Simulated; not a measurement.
# IO2Br2, a composed functional: a self-consistent calculation at fixed positions

Program: an electronic-structure code (development build), plane waves with its own PAW datasets. The cell is a crystal's, with a point defect. It was generated, and needn't be a real material.

## Input

Lengths are in Å, energies in eV and positions fractional. Keys for the starting density, mixing and convergence are left out.

```yaml
crystal:
  lattice:
    - [3.926891, 0.062827, -0.045198]
    - [0.056031, 3.441207, -0.045823]
    - [-0.096546, -0.109754, 8.398068]
  atoms:
    - { symbol: I, position: [0.992766, 0.523916, 0.10887] }
    - { symbol: O, position: [0.002811, 0.006007, 0.980017] }
    - { symbol: O, position: [0.516208, 0.488577, 0.01852] }
    - { symbol: Br, position: [0.006389, 0.988995, 0.343634] }
    - { symbol: Br, position: [0.493894, 0.506089, 0.664339] }
kpoints:
  mp_grid: { grid: [5, 5, 2], shift: [0.0, 0.5, 0.0] }
magnetization:
  spin_polarized: false
scf:
  occupations: { method: fermi_dirac }
  lower_state_search: "off"
hamiltonian:
  pseudopotentials: { kind: paw }
  xc: { exchange: rpbe, correlation: lyp }
basis:
  ecutwfc: 420
```

## Result

- Free energy: -14228.7800 eV per cell, -2845.7560 eV per atom (its zero depends on the PAW datasets)
- Energy extrapolated to zero smearing: -14228.7139 eV per cell
- Valence electrons: 43
- k-points at the start of the run: 26
- Spin: not polarised

Electrons near each atom are the smooth valence density's integral over a sphere (radii in Å: I 1.40, O 0.95, Br 1.40). The spheres may overlap, only waves up to 11 Å⁻¹ are summed, and the values aren't ionic charges.

| Atom | Electrons |
|---|---|
| I 1 | 15.25 |
| O 2 | 5.65 |
| O 3 | 5.58 |
| Br 4 | 6.17 |
| Br 5 | 5.76 |

Long-wave Fourier components of the smooth valence density, as its integral over the cell times exp(-iG·r), in electrons:

| h k l | d, Å | Re | Im |
|---|---|---|---|
| 0 0 1 | 8.394 | 16.9 | -9.44 |
| 0 0 2 | 4.197 | 8.73 | -11.7 |
| 1 0 0 | 3.925 | 11.8 | 0.64 |
| 1 0 -1 | 3.586 | 8.06 | 13.1 |
| 1 0 1 | 3.525 | 8.71 | -11.0 |
| 0 1 0 | 3.439 | -10.7 | 1.50 |
| 0 1 -1 | 3.212 | -8.94 | -1.73 |
| 0 1 1 | 3.154 | -6.77 | 2.79 |
| 1 0 -2 | 2.899 | 1.31 | 3.24 |
| 1 0 2 | 2.835 | 2.32 | -2.21 |
| 0 0 3 | 2.798 | 8.33 | -8.45 |
| 0 1 -2 | 2.694 | -2.70 | -15.2 |
| 1 1 0 | 2.628 | 3.61 | 0.66 |
| 0 1 2 | 2.627 | -0.36 | 14.2 |

This state isn't known to be the ground state.
